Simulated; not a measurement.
# AgSb2F12, PBE: a self-consistent calculation at fixed positions

Program: an electronic-structure code (development build), plane waves with its own PAW datasets. The cell is disordered. It was generated, and needn't be a real material.

## Input

Lengths are in Å, energies in eV and positions fractional. Keys for the starting density, mixing and convergence are left out.

```yaml
crystal:
  lattice:
    - [6.704793, -0.355144, -0.953356]
    - [0.074969, 5.355725, -0.703458]
    - [0.253229, 1.682046, 6.002266]
  atoms:
    - { symbol: Ag, position: [0.76558, 0.060751, 0.639897] }
    - { symbol: Sb, position: [0.354312, 0.68861, 0.936104] }
    - { symbol: Sb, position: [0.103828, 0.62971, 0.40381] }
    - { symbol: F, position: [0.643234, 0.122874, 0.18945] }
    - { symbol: F, position: [0.470242, 0.423352, 0.62504] }
    - { symbol: F, position: [0.429888, 0.192785, 0.917951] }
    - { symbol: F, position: [0.757671, 0.567455, 0.600127] }
    - { symbol: F, position: [0.362995, 0.009828, 0.493976] }
    - { symbol: F, position: [0.193792, 0.130076, 0.195534] }
    - { symbol: F, position: [0.889745, 0.960738, 0.087702] }
    - { symbol: F, position: [0.437546, 0.343902, 0.303965] }
    - { symbol: F, position: [0.992708, 0.467065, 0.007995] }
    - { symbol: F, position: [0.690731, 0.407023, 0.916418] }
    - { symbol: F, position: [0.733394, 0.626566, 0.169778] }
    - { symbol: F, position: [0.177506, 0.119172, 0.711253] }
kpoints:
  mp_grid: { grid: [3, 4, 3], shift: [0.0, 0.5, 0.0] }
magnetization:
  spin_polarized: false
scf:
  occupations: { method: fermi_dirac }
  lower_state_search: "off"
hamiltonian:
  pseudopotentials: { kind: paw }
  xc: pbe
basis:
  ecutwfc: 420
```

## Result

- Free energy: -30229.5854 eV per cell, -2015.3057 eV per atom (its zero depends on the PAW datasets)
- Energy extrapolated to zero smearing: -30229.2810 eV per cell
- Valence electrons: 133
- k-points at the start of the run: 18
- Spin: not polarised

Electrons near each atom are the smooth valence density's integral over a sphere (radii in Å: Ag 1.40, Sb 1.40, F 0.96). The spheres may overlap, only waves up to 11 Å⁻¹ are summed, and the values aren't ionic charges.

| Atom | Electrons |
|---|---|
| Ag 1 | 17.57 |
| Sb 2 | 12.32 |
| Sb 3 | 12.34 |
| F 4 | 6.40 |
| F 5 | 6.48 |
| F 6 | 6.46 |
| F 7 | 6.49 |
| F 8 | 6.49 |
| F 9 | 6.44 |
| F 10 | 6.43 |
| F 11 | 6.44 |
| F 12 | 6.48 |
| F 13 | 6.41 |
| F 14 | 6.46 |
| F 15 | 6.50 |

Long-wave Fourier components of the smooth valence density, as the integral over the cell of the density times exp(-iG·r), in electrons:

| h k l | d, Å | Re | Im |
|---|---|---|---|
| 1 0 0 | 6.741 | -8.92 | 4.60 |
| 0 0 1 | 6.139 | 1.59 | 3.88 |
| 0 1 0 | 5.347 | -0.12 | -11.0 |
| 1 0 -1 | 4.803 | 4.73 | 6.51 |
| 0 1 1 | 4.348 | -1.25 | 5.53 |
| 1 0 1 | 4.314 | -9.00 | -7.15 |
| 1 -1 0 | 4.198 | -1.64 | -10.0 |
| 1 1 0 | 4.180 | 5.35 | 15.0 |
| 1 -1 -1 | 3.794 | 10.0 | 3.21 |
| 0 1 -1 | 3.776 | -11.9 | -4.44 |
| 1 1 1 | 3.528 | 10.2 | 0.78 |
| 1 1 -1 | 3.387 | -3.10 | -23.0 |
| 2 0 0 | 3.370 | -19.1 | 6.68 |
| 1 -1 1 | 3.209 | -7.59 | 2.97 |

This state isn't known to be the ground state.
